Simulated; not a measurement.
# Ti4Ca4O12, PBE +U: a self-consistent calculation at fixed positions

Program: an electronic-structure code (development build), plane waves with its own PAW datasets. The cell is a known structure type with other elements put in, at an estimated volume. It was generated, and needn't be a real material.

## Input

Lengths are in Å, energies in eV and positions fractional. Keys for the starting density, mixing and convergence are left out.

```yaml
crystal:
  lattice:
    - [2.3730353, 1.22008956, -8.58373622]
    - [3.30188761, 4.61543409, 0.0]
    - [5.6749229, 0.0, 0.0]
  atoms:
    - { symbol: Ti, position: [0.42235, 0.73295, 0.73295] }
    - { symbol: Ti, position: [0.92235, 0.23295, 0.23295] }
    - { symbol: Ti, position: [0.07765, 0.76705, 0.76705] }
    - { symbol: Ti, position: [0.57765, 0.26705, 0.26705] }
    - { symbol: Ca, position: [0.3165, 0.0505, 0.0505] }
    - { symbol: Ca, position: [0.8165, 0.5505, 0.5505] }
    - { symbol: Ca, position: [0.1835, 0.4495, 0.4495] }
    - { symbol: Ca, position: [0.6835, 0.9495, 0.9495] }
    - { symbol: O, position: [0.4, 0.56, 0.153] }
    - { symbol: O, position: [0.9, 0.06, 0.653] }
    - { symbol: O, position: [0.02, 0.533, 0.18] }
    - { symbol: O, position: [0.52, 0.033, 0.68] }
    - { symbol: O, position: [0.2235, 0.9765, 0.7365] }
    - { symbol: O, position: [0.7235, 0.4765, 0.2365] }
    - { symbol: O, position: [0.1, 0.94, 0.347] }
    - { symbol: O, position: [0.6, 0.44, 0.847] }
    - { symbol: O, position: [0.48, 0.967, 0.32] }
    - { symbol: O, position: [0.98, 0.467, 0.82] }
    - { symbol: O, position: [0.2765, 0.5235, 0.7635] }
    - { symbol: O, position: [0.7765, 0.0235, 0.2635] }
kpoints:
  mp_grid: { grid: [2, 4, 4], shift: [0.0, 0.5, 0.5] }
magnetization:
  spin_polarized: true
scf:
  occupations: { method: gaussian, width: 0.0358 }
hamiltonian:
  pseudopotentials: { kind: paw }
  xc: pbe
  hubbard:
    projectors: all-electron-ortho-atomic
    sites: [{ species: Ti, l: d, u_eff: 5.84 }]
basis:
  ecutwfc: 420
```

## Result

- Free energy: -24086.4369 eV per cell, -1204.3218 eV per atom (its zero depends on the PAW datasets)
- Energy extrapolated to zero smearing: -24086.4369 eV per cell
- Valence electrons: 160
- k-points at the start of the run: 16
- Spin: collinear, with every site's spin moment under 0.01 μB

Electrons near each atom are the smooth valence density's integral over a sphere (radii in Å: Ti 1.40, Ca 1.40, O 0.95). The spheres may overlap, only waves up to 11 Å⁻¹ are summed, and the values aren't ionic charges.

| Atom | Electrons |
|---|---|
| Ti 1 | 12.22 |
| Ti 2 | 12.22 |
| Ti 3 | 12.22 |
| Ti 4 | 12.22 |
| Ca 5 | 8.87 |
| Ca 6 | 8.87 |
| Ca 7 | 8.87 |
| Ca 8 | 8.87 |
| O 9 | 5.84 |
| O 10 | 5.84 |
| O 11 | 5.84 |
| O 12 | 5.84 |
| O 13 | 5.84 |
| O 14 | 5.84 |
| O 15 | 5.84 |
| O 16 | 5.84 |
| O 17 | 5.84 |
| O 18 | 5.84 |
| O 19 | 5.84 |
| O 20 | 5.84 |

Long-wave Fourier components of the smooth valence density, as its integral over the cell times exp(-iG·r), in electrons:

| h k l | d, Å | Re | Im |
|---|---|---|---|
| 0 1 1 | 4.819 | -27.0 | 0.00 |
| 1 0 1 | 4.292 | 7.61 | 0.00 |
| 1 1 0 | 4.292 | 7.61 | 0.00 |
| 2 0 0 | 4.292 | 7.61 | 0.00 |
| 1 -1 0 | 3.817 | -24.2 | 0.00 |
| 1 0 -1 | 3.817 | -24.2 | 0.00 |
| 2 1 1 | 3.817 | -24.2 | 0.00 |
| 1 1 2 | 2.817 | -35.6 | 0.00 |
| 1 2 1 | 2.817 | -35.6 | 0.00 |
| 2 -1 -1 | 2.817 | -35.6 | 0.00 |
| 0 1 -1 | 2.595 | 22.3 | 0.00 |
| 3 0 1 | 2.595 | 22.3 | 0.00 |
| 3 1 0 | 2.595 | 22.3 | 0.00 |
| 2 2 2 | 2.432 | 11.5 | 0.00 |

This state isn't known to be the ground state.
